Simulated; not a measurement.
# K2TlPtO6, PBE: a self-consistent calculation at fixed positions

Program: an electronic-structure code (development build), plane waves with its own PAW datasets. The cell is a crystal's, with a point defect. It was generated, and needn't be a real material.

## Input

Lengths are in Å, energies in eV and positions fractional. Keys for the starting density, mixing and convergence are left out.

```yaml
crystal:
  lattice:
    - [5.517699, -0.014233, 0.010359]
    - [-2.771176, 5.037855, -0.015706]
    - [0.019701, -3.367297, 6.060683]
  atoms:
    - { symbol: K, position: [0.778605, 0.603433, 0.419458] }
    - { symbol: K, position: [0.179804, 0.366423, 0.583587] }
    - { symbol: Tl, position: [0.007478, 0.028883, 0.992813] }
    - { symbol: Pt, position: [0.376108, 0.733349, 0.137737] }
    - { symbol: O, position: [0.710444, 0.989739, 0.750407] }
    - { symbol: O, position: [0.759527, 0.485262, 0.748333] }
    - { symbol: O, position: [0.282017, 0.002621, 0.773918] }
    - { symbol: O, position: [0.262447, 0.974884, 0.26304] }
    - { symbol: O, position: [0.702673, 0.965843, 0.230129] }
    - { symbol: O, position: [0.234594, 0.502816, 0.249276] }
kpoints:
  mp_grid: { grid: [4, 4, 3], shift: [0.0, 0.0, 0.0] }
magnetization:
  spin_polarized: false
scf:
  occupations: { method: cold, width: 0.0502 }
  lower_state_search: "off"
hamiltonian:
  pseudopotentials: { kind: paw }
  xc: pbe
basis:
  ecutwfc: 420
```

## Result

- Free energy: -30430.0898 eV per cell, -3043.0090 eV per atom (its zero depends on the PAW datasets)
- Energy extrapolated to zero smearing: -30430.0898 eV per cell
- Valence electrons: 85
- k-points at the start of the run: 26
- Spin: not polarised

Electrons near each atom are the smooth valence density's integral over a sphere (radii in Å: K 1.40, Tl 1.40, Pt 1.40, O 0.95). The spheres may overlap, only waves up to 11 Å⁻¹ are summed, and the values aren't ionic charges.

| Atom | Electrons |
|---|---|
| K 1 | 7.88 |
| K 2 | 7.86 |
| Tl 3 | 11.35 |
| Pt 4 | 19.34 |
| O 5 | 5.34 |
| O 6 | 5.30 |
| O 7 | 5.34 |
| O 8 | 5.80 |
| O 9 | 6.13 |
| O 10 | 5.88 |

Long-wave Fourier components of the smooth valence density, as its integral over the cell times exp(-iG·r), in electrons:

| h k l | d, Å | Re | Im |
|---|---|---|---|
| 0 0 1 | 6.054 | 8.70 | -10.7 |
| 0 1 -1 | 4.854 | 0.70 | 6.21 |
| 1 -1 0 | 4.678 | 1.30 | 12.5 |
| 1 0 0 | 4.667 | 0.13 | -10.1 |
| 0 1 0 | 4.393 | 8.45 | 12.8 |
| 1 -1 1 | 4.286 | 11.3 | 14.5 |
| 1 0 -1 | 4.261 | 11.1 | -14.7 |
| 0 1 -2 | 3.378 | -10.5 | -7.53 |
| 1 0 1 | 3.309 | -11.5 | 0.86 |
| 1 -1 -1 | 3.305 | -12.4 | 1.88 |
| 0 0 2 | 3.027 | -15.7 | -8.98 |
| 0 1 1 | 2.939 | 26.1 | 7.45 |
| 1 -1 2 | 2.914 | 32.1 | 5.99 |
| 1 0 -2 | 2.901 | 24.0 | -5.27 |

This state isn't known to be the ground state.
